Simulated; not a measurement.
# Gd3Tl, LDA: a self-consistent calculation at fixed positions

Program: an electronic-structure code (development build), plane waves with its own PAW datasets. The cell is a known structure type with other elements put in, at an estimated volume. It was generated, and needn't be a real material.

## Input

Lengths are in Å, energies in eV and positions fractional. Keys for the starting density, mixing and convergence are left out.

```yaml
crystal:
  lattice:
    - [0.0, 4.13689219, 4.13689219]
    - [4.13689219, 0.0, 4.13689219]
    - [4.13689219, 4.13689219, 0.0]
  atoms:
    - { symbol: Gd, position: [0.25, 0.25, 0.25], spin: 7, spin_axis: [1.0, 0.0, 0.0] }
    - { symbol: Gd, position: [0.75, 0.75, 0.75], spin: 7, spin_axis: [1.0, 0.0, 0.0] }
    - { symbol: Gd, position: [0.5, 0.5, 0.5], spin: 7, spin_axis: [1.0, 0.0, 0.0] }
    - { symbol: Tl, position: [0.0, 0.0, 0.0] }
kpoints:
  mp_grid: { grid: [4, 4, 4], shift: [0.0, 0.0, 0.0] }
magnetization:
  noncollinear: true
  spin_orbit: false
  spin_spiral: { q: [0.447, 0.427, -0.1] }
scf:
  occupations: { method: fermi_dirac }
hamiltonian:
  pseudopotentials: { kind: paw }
  xc: lda
basis:
  ecutwfc: 420
```

## Result

- Free energy: -38526.8139 eV per cell, -9631.7035 eV per atom (its zero depends on the PAW datasets)
- Energy extrapolated to zero smearing: -38526.6351 eV per cell
- Valence electrons: 67
- k-points at the start of the run: 36
- Spin: spinor wavefunctions

Electrons near each atom are the smooth valence density's integral over a sphere (radii in Å: Gd 1.40, Tl 1.40). The spheres may overlap, only waves up to 11 Å⁻¹ are summed, and the values aren't ionic charges. The spin moments are the program's own, under a smooth weight round each atom that overlaps its neighbours', so an atom can show some of a neighbour's spin and they needn't add up to the total. Each is in the spiral's frame at its atom.

| Atom | Electrons | Spin moment (x, y, z), μB |
|---|---|---|
| Gd 1 | 15.66 | 6.65, -0.01, 0.00 |
| Gd 2 | 15.66 | 6.65, 0.01, 0.00 |
| Gd 3 | 15.73 | 6.72, 0.00, 0.00 |
| Tl 4 | 11.26 | 0.00, 0.00, 0.00 |

Long-wave Fourier components of the smooth valence density, as its integral over the cell times exp(-iG·r), in electrons:

| h k l | d, Å | Re | Im |
|---|---|---|---|
| 0 0 1 | 4.777 | -3.99 | 0.00 |
| 0 1 0 | 4.777 | -3.99 | 0.00 |
| 1 0 0 | 4.777 | -3.99 | 0.00 |
| 1 1 1 | 4.777 | -3.99 | 0.00 |
| 0 1 1 | 4.137 | -3.80 | 0.00 |
| 1 0 1 | 4.137 | -3.80 | 0.00 |
| 1 1 0 | 4.137 | -3.79 | 0.00 |
| 0 1 -1 | 2.925 | 37.2 | 0.00 |
| 1 0 -1 | 2.925 | 37.2 | 0.00 |
| 1 1 2 | 2.925 | 37.2 | 0.00 |
| 1 2 1 | 2.925 | 37.2 | 0.00 |
| 1 -1 0 | 2.925 | 37.2 | 0.00 |
| 2 1 1 | 2.925 | 37.2 | 0.00 |
| 0 1 2 | 2.495 | -3.34 | 0.00 |

This state isn't known to be the ground state.
